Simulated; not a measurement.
# Co2Al2Ge2, a composed functional: a self-consistent calculation at fixed positions

Program: an electronic-structure code (development build), plane waves with its own PAW datasets. The cell is a known structure type with other elements put in, at an estimated volume. It was generated, and needn't be a real material.

## Input

Lengths are in Å, energies in eV and positions fractional. Keys for the starting density, mixing and convergence are left out.

```yaml
crystal:
  lattice:
    - [3.846686, 0.0, 0.0]
    - [0.0, 3.846686, 0.0]
    - [0.0, 0.0, 5.830962]
  atoms:
    - { symbol: Co, position: [0.0, 0.0, 0.0] }
    - { symbol: Co, position: [0.5, 0.5, 0.0] }
    - { symbol: Al, position: [0.5, 0.0, 0.727] }
    - { symbol: Al, position: [0.0, 0.5, 0.273] }
    - { symbol: Ge, position: [0.5, 0.0, 0.28] }
    - { symbol: Ge, position: [0.0, 0.5, 0.72] }
kpoints:
  mp_grid: { grid: [3, 3, 2], shift: [0, 0, 0] }
magnetization:
  spin_polarized: false
scf:
  occupations: { method: fermi_dirac, width: 0.0458 }
hamiltonian:
  pseudopotentials: { kind: paw }
  xc:
    exchange: hjs_pbesol
    correlation: pbesol
    exx: { coeff: 0.304, omega: 0.256 }
basis:
  ecutwfc: 420
```

## Result

The hybrid ran on the mesh above. Its free energy and density were then corrected to a 5×5×3 mesh, by adding the change that a PBEsol run showed between the two meshes.

- Free energy: -19802.3235 eV per cell, -3300.3873 eV per atom (its zero depends on the PAW datasets)
- Valence electrons: 68
- k-points at the start of the run: 6
- Spin: not polarised

Electrons near each atom are the smooth valence density's integral over a sphere (radii in Å: Co 1.39, Al 1.40, Ge 1.40). The spheres may overlap, only waves up to 11 Å⁻¹ are summed, and the values aren't ionic charges.

| Atom | Electrons |
|---|---|
| Co 1 | 17.18 |
| Co 2 | 17.18 |
| Al 3 | 2.34 |
| Al 4 | 2.34 |
| Ge 5 | 13.23 |
| Ge 6 | 13.23 |

Long-wave Fourier components of the smooth valence density, as its integral over the cell times exp(-iG·r), in electrons:

| h k l | d, Å | Re | Im |
|---|---|---|---|
| 0 0 1 | 5.831 | 26.0 | 0.00 |
| 0 1 1 | 3.211 | 0.00 | -18.4 |
| 0 1 -1 | 3.211 | 0.00 | 18.4 |
| 1 0 1 | 3.211 | 0.00 | 18.4 |
| 1 0 -1 | 3.211 | 0.00 | -18.4 |
| 0 0 2 | 2.916 | 6.59 | 0.00 |
| 1 1 0 | 2.720 | 5.27 | 0.00 |
| 1 -1 0 | 2.720 | 5.27 | 0.00 |
| 1 1 1 | 2.465 | 25.8 | 0.00 |
| 1 1 -1 | 2.465 | 25.8 | 0.00 |
| 1 -1 1 | 2.465 | 25.8 | 0.00 |
| 1 -1 -1 | 2.465 | 25.8 | 0.00 |
| 0 1 2 | 2.324 | 0.00 | 6.15 |
| 0 1 -2 | 2.324 | 0.00 | -6.15 |

This state isn't known to be the ground state.
